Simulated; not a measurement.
# F3Mo, a composed functional: a self-consistent calculation at fixed positions

Program: an electronic-structure code (development build), plane waves with its own PAW datasets. The cell is strained, with displaced atoms. It was generated, and needn't be a real material.

## Input

Lengths are in Å, energies in eV and positions fractional. Keys for the starting density, mixing and convergence are left out.

```yaml
crystal:
  lattice:
    - [3.839553, 0.002246, -0.008337]
    - [0.002246, 3.848478, 0.000823]
    - [-0.008337, 0.000823, 3.827717]
  atoms:
    - { symbol: F, position: [0.512538, 0.973328, 0.002395] }
    - { symbol: F, position: [0.995374, 0.492558, 0.995622] }
    - { symbol: F, position: [0.033791, 0.002508, 0.513359] }
    - { symbol: Mo, position: [0.998696, 0.991059, 0.992144] }
kpoints:
  mp_grid: { grid: [5, 5, 5], shift: [0.0, 0.0, 0.0] }
magnetization:
  spin_polarized: false
scf:
  occupations: { method: fermi_dirac }
  lower_state_search: "off"
hamiltonian:
  pseudopotentials: { kind: paw }
  xc: { exchange: { pbe: 0.57, b88: 0.43 }, correlation: lyp }
basis:
  ecutwfc: 420
```

## Result

- Free energy: -7389.7283 eV per cell, -1847.4321 eV per atom (its zero depends on the PAW datasets)
- Energy extrapolated to zero smearing: -7389.6724 eV per cell
- Valence electrons: 35
- k-points at the start of the run: 63
- Spin: not polarised

Electrons near each atom are the smooth valence density's integral over a sphere (radii in Å: F 0.96, Mo 1.40). The spheres may overlap, only waves up to 11 Å⁻¹ are summed, and the values aren't ionic charges.

| Atom | Electrons |
|---|---|
| F 1 | 6.85 |
| F 2 | 6.84 |
| F 3 | 6.86 |
| Mo 4 | 13.77 |

Long-wave Fourier components of the smooth valence density, as the integral over the cell of the density times exp(-iG·r), in electrons:

| h k l | d, Å | Re | Im |
|---|---|---|---|
| 0 1 0 | 3.849 | 15.3 | 1.16 |
| 1 0 0 | 3.840 | 15.3 | -0.55 |
| 0 0 1 | 3.828 | 15.4 | 1.03 |
| 1 1 0 | 2.720 | 1.67 | -1.57 |
| 1 0 -1 | 2.717 | 1.83 | 0.71 |
| 1 -1 0 | 2.716 | 1.82 | 0.02 |
| 0 1 1 | 2.715 | 1.71 | 1.65 |
| 0 1 -1 | 2.713 | 1.70 | 0.53 |
| 1 0 1 | 2.705 | 1.97 | 2.68 |
| 1 1 -1 | 2.220 | -7.84 | 0.04 |
| 1 -1 -1 | 2.219 | -7.79 | 1.19 |
| 1 1 1 | 2.214 | -7.70 | 1.19 |
| 1 -1 1 | 2.212 | -7.59 | 2.33 |
| 0 2 0 | 1.924 | 15.3 | 1.95 |

This state isn't known to be the ground state.
